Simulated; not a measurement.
# Pd4As4Se4, r2SCAN: a self-consistent calculation at fixed positions

Program: an electronic-structure code (development build), plane waves with its own PAW datasets. The cell is a slab in vacuum. It was generated, and needn't be a real material.

## Input

Lengths are in Å, energies in eV and positions fractional. Keys for the starting density, mixing and convergence are left out.

```yaml
crystal:
  lattice:
    - [5.950458, 0.0, 0.0]
    - [-0.22866, -6.054051, 0.0]
    - [0.0, 0.0, 21.44251959]
  atoms:
    - { symbol: Pd, position: [0.033804, 0.048814, 0.56738583] }
    - { symbol: Pd, position: [0.545331, 0.533825, 0.56942503] }
    - { symbol: Pd, position: [0.504591, 0.021904, 0.43124265] }
    - { symbol: Pd, position: [0.016307, 0.52272, 0.42654861] }
    - { symbol: As, position: [0.634098, 0.63673, 0.46076962] }
    - { symbol: As, position: [0.891579, 0.125319, 0.40130025] }
    - { symbol: As, position: [0.13435, 0.423333, 0.5366805] }
    - { symbol: As, position: [0.425772, 0.924948, 0.59929069] }
    - { symbol: Se, position: [0.387386, 0.394899, 0.39640864] }
    - { symbol: Se, position: [0.125977, 0.90121, 0.46250453] }
    - { symbol: Se, position: [0.916429, 0.664235, 0.60359136] }
    - { symbol: Se, position: [0.650002, 0.148455, 0.53493412] }
kpoints:
  mp_grid: { grid: [3, 3, 1], shift: [0.5, 0.5, 0.0] }
magnetization:
  spin_polarized: false
scf:
  occupations: { method: fermi_dirac }
  lower_state_search: "off"
hamiltonian:
  pseudopotentials: { kind: paw }
  xc: r2scan
efield:
  axis: 3
  dipole_correction: true
  amplitude: -0.152
basis:
  ecutwfc: 500
```

## Result

- Free energy: -69314.9118 eV per cell, -5776.2427 eV per atom (its zero depends on the PAW datasets)
- Energy extrapolated to zero smearing: -69314.7774 eV per cell
- Valence electrons: 196
- k-points at the start of the run: 5
- Spin: not polarised

Electrons near each atom are the smooth valence density's integral over a sphere (radii in Å: Pd 1.40, As 1.40, Se 1.40). The spheres may overlap, only waves up to 11 Å⁻¹ are summed, and the values aren't ionic charges.

| Atom | Electrons |
|---|---|
| Pd 1 | 17.48 |
| Pd 2 | 17.41 |
| Pd 3 | 17.49 |
| Pd 4 | 17.44 |
| As 5 | 14.06 |
| As 6 | 14.02 |
| As 7 | 14.07 |
| As 8 | 13.99 |
| Se 9 | 15.09 |
| Se 10 | 15.26 |
| Se 11 | 15.10 |
| Se 12 | 15.24 |

Long-wave Fourier components of the smooth valence density, as the integral over the cell of the density times exp(-iG·r), in electrons:

| h k l | d, Å | Re | Im |
|---|---|---|---|
| 0 0 1 | 21.442 | -174 | -0.93 |
| 0 0 2 | 10.721 | 115 | 1.51 |
| 0 0 3 | 7.147 | -41.3 | -1.48 |
| 0 1 0 | 6.054 | 1.88 | -0.50 |
| 1 0 0 | 5.946 | 1.77 | 1.59 |
| 0 1 1 | 5.826 | -14.8 | 3.12 |
| 0 1 -1 | 5.826 | 10.7 | -1.88 |
| 1 0 1 | 5.730 | -4.42 | -0.79 |
| 1 0 -1 | 5.730 | 1.24 | -2.30 |
| 0 0 4 | 5.361 | -23.6 | 0.77 |
| 0 1 2 | 5.272 | 19.5 | -4.21 |
| 0 1 -2 | 5.272 | -14.7 | 2.42 |
| 1 0 2 | 5.200 | 5.51 | 0.55 |
| 1 0 -2 | 5.200 | -3.30 | 2.26 |

This state isn't known to be the ground state.
